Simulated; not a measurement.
# Ca2BiN3, a composed functional: a self-consistent calculation at fixed positions

Program: an electronic-structure code (development build), plane waves with its own PAW datasets. The cell is a known structure type with other elements put in, at an estimated volume, with no exact symmetry. It was generated, and needn't be a real material.

## Input

Lengths are in Å, energies in eV and positions fractional. Keys for the starting density, mixing and convergence are left out.

```yaml
crystal:
  lattice:
    - [0.0331481, 0.01391636, 3.45824479]
    - [-0.01256785, -4.05210791, -0.01613733]
    - [6.50486877, 2.03944695, -1.65881005]
  atoms:
    - { symbol: Ca, position: [0.647418, 0.163399, 0.298701] }
    - { symbol: Ca, position: [0.338918, 0.841168, 0.694775] }
    - { symbol: Bi, position: [0.010796, 0.512512, 0.996302] }
    - { symbol: "N", position: [0.829256, 0.336727, 0.681342] }
    - { symbol: "N", position: [0.147189, 0.660767, 0.311238] }
    - { symbol: "N", position: [0.986854, 0.999142, 0.001707] }
kpoints:
  mp_grid: { grid: [5, 5, 3], shift: [0.0, 0.0, 0.5] }
magnetization:
  spin_polarized: false
scf:
  occupations: { method: fermi_dirac }
  lower_state_search: "off"
hamiltonian:
  pseudopotentials: { kind: paw }
  xc: { exchange: r2scan, correlation: pbesol }
basis:
  ecutwfc: 500
```

## Result

- Free energy: -17233.9720 eV per cell, -2872.3287 eV per atom (its zero depends on the PAW datasets)
- Energy extrapolated to zero smearing: -17233.9468 eV per cell
- Valence electrons: 50
- k-points at the start of the run: 38
- Spin: not polarised

Electrons near each atom are the smooth valence density's integral over a sphere (radii in Å: Ca 1.40, Bi 1.40, N 1.02). The spheres may overlap, only waves up to 11 Å⁻¹ are summed, and the values aren't ionic charges.

| Atom | Electrons |
|---|---|
| Ca 1 | 8.49 |
| Ca 2 | 8.48 |
| Bi 3 | 13.45 |
| N 4 | 4.80 |
| N 5 | 4.80 |
| N 6 | 5.08 |

Long-wave Fourier components of the smooth valence density, as its integral over the cell times exp(-iG·r), in electrons:

| h k l | d, Å | Re | Im |
|---|---|---|---|
| 0 0 1 | 6.514 | 8.10 | 0.04 |
| 0 1 -1 | 3.876 | -1.70 | 0.83 |
| 0 1 0 | 3.862 | -2.70 | 0.64 |
| 1 0 0 | 3.358 | 9.79 | -0.26 |
| 1 0 -1 | 3.326 | 9.40 | -0.38 |
| 0 0 2 | 3.257 | -2.64 | -0.32 |
| 0 1 -2 | 2.972 | -7.67 | 1.37 |
| 0 1 1 | 2.954 | -8.04 | 0.55 |
| 1 0 1 | 2.731 | 13.9 | -0.07 |
| 1 0 -2 | 2.680 | 13.5 | -0.62 |
| 1 -1 0 | 2.641 | -19.8 | -0.79 |
| 1 1 -1 | 2.620 | -19.5 | 1.02 |
| 1 -1 1 | 2.463 | 1.44 | 0.38 |
| 1 1 0 | 2.440 | 2.89 | 1.45 |

This state isn't known to be the ground state.
